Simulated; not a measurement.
# AgPt9Bi6, a composed functional: a self-consistent calculation at fixed positions

Program: an electronic-structure code (development build), plane waves with its own PAW datasets. The cell is a known structure type with other elements put in, at an estimated volume, with no exact symmetry. It was generated, and needn't be a real material.

## Input

Lengths are in Å, energies in eV and positions fractional. Keys for the starting density, mixing and convergence are left out.

```yaml
crystal:
  lattice:
    - [-0.00084465, 3.78428136, 0.00123876]
    - [6.48496084, -1.8935854, 0.0031568]
    - [1.79377599, -0.00487778, -13.6879967]
  atoms:
    - { symbol: Ag, position: [0.538097, 0.014577, 0.490662] }
    - { symbol: Pt, position: [0.078574, 0.1657, 0.780406] }
    - { symbol: Pt, position: [0.852648, 0.821099, 0.228848] }
    - { symbol: Pt, position: [0.248404, 0.415006, 0.139245] }
    - { symbol: Pt, position: [0.838218, 0.592708, 0.889927] }
    - { symbol: Bi, position: [0.474665, 0.919466, 0.807249] }
    - { symbol: Bi, position: [0.614488, 0.134373, 0.184211] }
    - { symbol: Bi, position: [0.117798, 0.303795, 0.919025] }
    - { symbol: Bi, position: [0.86409, 0.686039, 0.062144] }
    - { symbol: Pt, position: [0.100102, 0.278483, 0.535148] }
    - { symbol: Pt, position: [0.873808, 0.712144, 0.456238] }
    - { symbol: Pt, position: [0.4884, 0.003812, 0.991257] }
    - { symbol: Bi, position: [0.241296, 0.488178, 0.3753] }
    - { symbol: Bi, position: [0.687021, 0.493347, 0.63844] }
    - { symbol: Pt, position: [0.331476, 0.757285, 0.662381] }
    - { symbol: Pt, position: [0.628768, 0.239571, 0.332097] }
kpoints:
  mp_grid: { grid: [5, 3, 2], shift: [0.5, 0.0, 0.5] }
magnetization:
  spin_polarized: false
scf:
  occupations: { method: methfessel_paxton, width: 0.1136 }
  lower_state_search: "off"
hamiltonian:
  pseudopotentials: { kind: paw }
  xc: { exchange: pbe, correlation: lda }
basis:
  ecutwfc: 420
```

## Result

- Free energy: -196130.0553 eV per cell, -12258.1285 eV per atom (its zero depends on the PAW datasets)
- Energy extrapolated to zero smearing: -196130.0540 eV per cell
- Valence electrons: 271
- k-points at the start of the run: 15
- Spin: not polarised

Electrons near each atom are the smooth valence density's integral over a sphere (radii in Å: Ag 1.40, Pt 1.40, Bi 1.40). The spheres may overlap, only waves up to 11 Å⁻¹ are summed, and the values aren't ionic charges.

| Atom | Electrons |
|---|---|
| Ag 1 | 18.30 |
| Pt 2 | 17.63 |
| Pt 3 | 17.04 |
| Pt 4 | 17.19 |
| Pt 5 | 17.25 |
| Bi 6 | 13.38 |
| Bi 7 | 13.40 |
| Bi 8 | 13.42 |
| Bi 9 | 13.12 |
| Pt 10 | 17.16 |
| Pt 11 | 17.01 |
| Pt 12 | 17.13 |
| Bi 13 | 13.18 |
| Bi 14 | 13.02 |
| Pt 15 | 17.27 |
| Pt 16 | 17.51 |

Long-wave Fourier components of the smooth valence density, as its integral over the cell times exp(-iG·r), in electrons:

| h k l | d, Å | Re | Im |
|---|---|---|---|
| 0 0 1 | 13.689 | -5.15 | -1.14 |
| 0 0 2 | 6.845 | 11.1 | 7.65 |
| 0 1 0 | 6.430 | 1.19 | -5.93 |
| 0 1 1 | 6.133 | -4.50 | 6.40 |
| 0 1 -1 | 5.550 | 11.4 | -3.05 |
| 0 1 2 | 5.022 | 7.59 | 8.85 |
| 0 0 3 | 4.563 | -24.6 | 3.06 |
| 0 1 -2 | 4.410 | -15.7 | -1.88 |
| 0 1 3 | 3.972 | -9.32 | 8.06 |
| 1 -1 0 | 3.631 | -12.5 | 4.38 |
| 1 0 0 | 3.630 | -3.02 | 9.08 |
| 1 -1 -1 | 3.542 | 13.9 | -0.23 |
| 1 0 1 | 3.540 | 26.5 | 5.36 |
| 0 1 -3 | 3.513 | -23.8 | 14.1 |

This state isn't known to be the ground state.
